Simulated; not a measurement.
# Al5O5, PBE: a self-consistent calculation at fixed positions

Program: an electronic-structure code (development build), plane waves with its own PAW datasets. The system is an isolated atom, molecule or cluster in a periodic box.

## Input

Lengths are in Å, energies in eV and positions fractional. Keys for the starting density, mixing and convergence are left out.

```yaml
crystal:
  lattice:
    - [13.194443, 0.0, 0.0]
    - [0.0, 11.839758, 0.0]
    - [0.0, 0.0, 12.179117]
  atoms:
    - { symbol: Al, position: [0.489695285, 0.537903694, 0.530474795], spin: 0.05 }
    - { symbol: O, position: [0.606157831, 0.481166558, 0.536336034], spin: 0.24 }
    - { symbol: O, position: [0.47770452, 0.562824085, 0.39358978], spin: 0.24 }
    - { symbol: O, position: [0.400008735, 0.445163403, 0.554844485], spin: 0.24 }
    - { symbol: O, position: [0.482152443, 0.654982698, 0.596478117], spin: 0.24 }
    - { symbol: Al, position: [0.388835532, 0.681570178, 0.695038196], spin: 0.05 }
    - { symbol: Al, position: [0.379344413, 0.318429822, 0.482830068], spin: 0.05 }
    - { symbol: Al, position: [0.495469732, 0.67894795, 0.304961804], spin: 0.0 }
    - { symbol: Al, position: [0.724588805, 0.493619979, 0.5892822], spin: 0.0 }
    - { symbol: O, position: [0.275411195, 0.658824201, 0.635406803], spin: 0.24 }
kpoints:
  mp_grid: { grid: [1, 1, 1], shift: [0.0, 0.0, 0.0] }
magnetization:
  spin_polarized: true
scf:
  occupations: { method: fermi_dirac }
hamiltonian:
  pseudopotentials: { kind: paw }
  xc: pbe
basis:
  ecutwfc: 420
```

## Result

- Free energy: -5520.4733 eV per cell, -552.0473 eV per atom (its zero depends on the PAW datasets)
- Valence electrons: 45
- Spin: collinear
- Total spin moment of the cell: about 0.8 μB

Electrons near each atom are the smooth valence density's integral over a sphere (radii in Å: Al 1.40, O 0.95). The spheres may overlap, only waves up to 11 Å⁻¹ are summed, and the values aren't ionic charges. The spin moments are the program's own, from other spheres that don't overlap.

| Atom | Electrons | Spin moment, μB |
|---|---|---|
| Al 1 | 5.93 | 0.00 |
| O 2 | 5.82 | 0.04 |
| O 3 | 5.76 | 0.05 |
| O 4 | 5.80 | 0.05 |
| O 5 | 5.83 | 0.01 |
| Al 6 | 3.15 | -0.02 |
| Al 7 | 2.22 | 0.02 |
| Al 8 | 2.21 | 0.02 |
| Al 9 | 2.45 | 0.02 |
| O 10 | 5.49 | 0.29 |

Long-wave Fourier components of the smooth valence density, as its integral over the cell times exp(-iG·r), in electrons:

| h k l | d, Å | Re | Im |
|---|---|---|---|
| 1 0 0 | 13.194 | -32.0 | -8.50 |
| 0 0 1 | 12.179 | -34.4 | 9.13 |
| 0 1 0 | 11.840 | -32.2 | 12.4 |
| 1 0 1 | 8.949 | 29.6 | 2.45 |
| 1 0 -1 | 8.949 | 20.4 | 8.01 |
| 1 1 0 | 8.812 | 28.7 | -5.11 |
| 1 -1 0 | 8.812 | 18.3 | 11.5 |
| 0 1 1 | 8.489 | 21.5 | -12.2 |
| 0 1 -1 | 8.489 | 30.5 | -0.73 |
| 1 1 1 | 7.139 | -22.8 | 9.10 |
| 1 1 -1 | 7.139 | -21.1 | -3.69 |
| 1 -1 1 | 7.139 | -19.5 | -9.18 |
| 1 -1 -1 | 7.139 | -14.1 | -3.11 |
| 2 0 0 | 6.597 | 11.3 | 7.95 |

This state isn't known to be the ground state.
